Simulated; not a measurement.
# TlRb, r2SCAN with spin-orbit coupling: a self-consistent calculation at fixed positions

Program: an electronic-structure code (development build), plane waves with its own PAW datasets. The cell is a known structure type with other elements put in, then strained and with its atoms displaced. It was generated, and needn't be a real material.

## Input

Lengths are in Å, energies in eV and positions fractional. Keys for the starting density, mixing and convergence are left out.

```yaml
crystal:
  lattice:
    - [4.081705, 0.004113, 0.00272]
    - [0.004113, 4.085206, -0.003936]
    - [0.00272, -0.003936, 4.086488]
  atoms:
    - { symbol: Tl, position: [0.481421, 0.48406, 0.524462] }
    - { symbol: Rb, position: [0.993421, 0.006092, 0.946083] }
kpoints:
  mp_grid: { grid: [5, 5, 5], shift: [0.5, 0.0, 0.0] }
magnetization:
  noncollinear: true
  spin_orbit: true
scf:
  occupations: { method: fermi_dirac }
hamiltonian:
  pseudopotentials: { kind: paw_fr }
  xc: r2scan
basis:
  ecutwfc: 500
```

## Result

- Free energy: -14699.4839 eV per cell, -7349.7419 eV per atom (its zero depends on the PAW datasets)
- Energy extrapolated to zero smearing: -14699.4644 eV per cell
- Valence electrons: 22
- k-points at the start of the run: 63
- Spin: spinor wavefunctions, with every site's spin moment under 0.01 μB

Electrons near each atom are the smooth valence density's integral over a sphere (radii in Å: Tl 1.40, Rb 1.40). The spheres may overlap, only waves up to 11 Å⁻¹ are summed, and the values aren't ionic charges.

| Atom | Electrons |
|---|---|
| Tl 1 | 11.33 |
| Rb 2 | 7.52 |

Long-wave Fourier components of the smooth valence density, as its integral over the cell times exp(-iG·r), in electrons:

| h k l | d, Å | Re | Im |
|---|---|---|---|
| 0 0 1 | 4.087 | -3.63 | 3.27 |
| 0 1 0 | 4.085 | -3.38 | -1.12 |
| 1 0 0 | 4.082 | -3.36 | -0.82 |
| 0 1 -1 | 2.892 | 10.1 | 0.22 |
| 1 1 0 | 2.890 | 10.4 | 1.44 |
| 1 0 1 | 2.890 | 10.3 | 1.21 |
| 0 1 1 | 2.886 | 10.4 | 0.81 |
| 1 0 -1 | 2.886 | 10.1 | 0.62 |
| 1 -1 0 | 2.885 | 10.5 | 0.42 |
| 1 1 -1 | 2.360 | -1.97 | -2.77 |
| 1 1 1 | 2.359 | -2.31 | 0.65 |
| 1 -1 1 | 2.359 | -2.35 | 1.85 |
| 1 -1 -1 | 2.354 | -2.17 | -1.58 |
| 0 0 2 | 2.043 | 5.31 | 0.01 |

This state isn't known to be the ground state.
